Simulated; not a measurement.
# TaCuN2, a composed functional: a self-consistent calculation at fixed positions

Program: an electronic-structure code (development build), plane waves with its own PAW datasets. The cell is strained, with displaced atoms. It was generated, and needn't be a real material.

## Input

Lengths are in Å, energies in eV and positions fractional. Keys for the starting density, mixing and convergence are left out.

```yaml
crystal:
  lattice:
    - [3.254369, 0.050313, 0.100564]
    - [-1.583613, 2.706106, -0.023837]
    - [0.15735, -1.764238, 5.961121]
  atoms:
    - { symbol: Ta, position: [0.485871, 0.986542, 0.500052] }
    - { symbol: Cu, position: [0.997889, 0.996252, 0.001639], spin: 1.0 }
    - { symbol: "N", position: [0.134591, 0.245098, 0.374017] }
    - { symbol: "N", position: [0.872157, 0.760598, 0.638498] }
kpoints:
  mp_grid: { grid: [4, 4, 2], shift: [0, 0, 0] }
magnetization:
  spin_polarized: true
scf:
  occupations: { method: fermi_dirac }
hamiltonian:
  pseudopotentials: { kind: paw }
  xc:
    exchange: hjs_pbesol
    correlation: pbesol
    exx: { coeff: 0.325, omega: 0.217 }
basis:
  ecutwfc: 420
```

## Result

The hybrid ran on the mesh above. Its free energy and density were then corrected to a 6×7×3 mesh, by adding the change that a PBEsol run showed between the two meshes.

- Free energy: -17212.2342 eV per cell, -4303.0585 eV per atom (its zero depends on the PAW datasets)
- Valence electrons: 42
- k-points at the start of the run: 20
- Spin: collinear, with every site's spin moment under 0.01 μB

Electrons near each atom are the smooth valence density's integral over a sphere (radii in Å: Ta 1.40, Cu 1.40, N 1.02). The spheres may overlap, only waves up to 11 Å⁻¹ are summed, and the values aren't ionic charges.

| Atom | Electrons |
|---|---|
| Ta 1 | 11.99 |
| Cu 2 | 18.19 |
| N 3 | 5.22 |
| N 4 | 5.16 |

Long-wave Fourier components of the smooth valence density, as its integral over the cell times exp(-iG·r), in electrons:

| h k l | d, Å | Re | Im |
|---|---|---|---|
| 0 0 1 | 5.969 | 0.81 | 0.09 |
| 0 0 2 | 2.985 | 20.3 | -0.24 |
| 1 0 0 | 2.823 | 12.8 | -0.45 |
| 1 -1 0 | 2.705 | 13.2 | -0.19 |
| 0 1 -1 | 2.692 | 12.8 | 0.08 |
| 1 -1 1 | 2.666 | 19.0 | -0.26 |
| 1 0 -1 | 2.651 | 19.8 | 0.83 |
| 0 1 0 | 2.624 | 19.3 | 0.77 |
| 1 0 1 | 2.463 | 12.4 | 0.83 |
| 0 1 -2 | 2.313 | 11.9 | 0.64 |
| 1 -1 -1 | 2.302 | 12.0 | -0.16 |
| 1 -1 2 | 2.231 | 4.63 | -0.10 |
| 0 1 1 | 2.190 | 4.43 | 0.04 |
| 1 0 -2 | 2.156 | 4.32 | -0.16 |

This state isn't known to be the ground state.
